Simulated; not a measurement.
# Se10, a composed functional: a self-consistent calculation at fixed positions

Program: an electronic-structure code (development build), plane waves with its own PAW datasets. The cell is a known structure type with other elements put in, then strained and with its atoms displaced. It was generated, and needn't be a real material.

## Input

Lengths are in Å, energies in eV and positions fractional. Keys for the starting density, mixing and convergence are left out.

```yaml
crystal:
  lattice:
    - [7.077909, -0.026244, 0.055084]
    - [-3.561683, 6.24581, -0.006197]
    - [-3.497057, 2.112818, 6.457513]
  atoms:
    - { symbol: Se, position: [0.349955, 0.670291, 0.065378] }
    - { symbol: Se, position: [0.144039, 0.827405, 0.457799] }
    - { symbol: Se, position: [0.646884, 0.328264, 0.947746] }
    - { symbol: Se, position: [0.861595, 0.137359, 0.563353] }
    - { symbol: Se, position: [0.520477, 0.7305, 0.716399] }
    - { symbol: Se, position: [0.268766, 0.02974, 0.767051] }
    - { symbol: Se, position: [0.928047, 0.47478, 0.714049] }
    - { symbol: Se, position: [0.449645, 0.243868, 0.256392] }
    - { symbol: Se, position: [0.718468, 0.931227, 0.24626] }
    - { symbol: Se, position: [0.038924, 0.557563, 0.231504] }
kpoints:
  mp_grid: { grid: [3, 3, 3], shift: [0.5, 0.5, 0.0] }
magnetization:
  spin_polarized: false
scf:
  occupations: { method: cold, width: 0.2023 }
  lower_state_search: "off"
hamiltonian:
  pseudopotentials: { kind: paw }
  xc: { exchange: { slater: 0.39, b88: 0.61 }, correlation: pbesol }
basis:
  ecutwfc: 420
```

## Result

- Free energy: -54335.3490 eV per cell, -5433.5349 eV per atom (its zero depends on the PAW datasets)
- Energy extrapolated to zero smearing: -54335.3464 eV per cell
- Valence electrons: 160
- k-points at the start of the run: 14
- Spin: not polarised

Electrons near each atom are the smooth valence density's integral over a sphere (radii in Å: Se 1.40). The spheres may overlap, only waves up to 11 Å⁻¹ are summed, and the values aren't ionic charges.

| Atom | Electrons |
|---|---|
| Se 1 | 14.72 |
| Se 2 | 14.68 |
| Se 3 | 14.64 |
| Se 4 | 14.56 |
| Se 5 | 14.67 |
| Se 6 | 14.72 |
| Se 7 | 14.73 |
| Se 8 | 14.64 |
| Se 9 | 14.73 |
| Se 10 | 14.70 |

Long-wave Fourier components of the smooth valence density, as its integral over the cell times exp(-iG·r), in electrons:

| h k l | d, Å | Re | Im |
|---|---|---|---|
| 0 0 1 | 6.477 | -3.65 | 0.04 |
| 0 1 0 | 5.923 | 0.68 | 7.66 |
| 1 0 0 | 5.879 | -4.52 | -0.45 |
| 1 -1 -1 | 5.867 | -6.32 | -2.76 |
| 0 1 1 | 5.263 | -18.9 | -3.32 |
| 1 -1 0 | 5.235 | -34.9 | -4.91 |
| 1 0 -1 | 5.148 | -26.5 | -3.58 |
| 1 0 1 | 3.840 | -29.0 | -0.72 |
| 0 1 -1 | 3.819 | -24.0 | -4.01 |
| 1 -1 -2 | 3.799 | -36.7 | -3.50 |
| 1 -2 -1 | 3.595 | 10.5 | 1.01 |
| 1 1 0 | 3.571 | 12.6 | 0.02 |
| 2 -1 -1 | 3.539 | 17.1 | -2.21 |
| 0 1 2 | 3.308 | 10.4 | 5.51 |

This state isn't known to be the ground state.
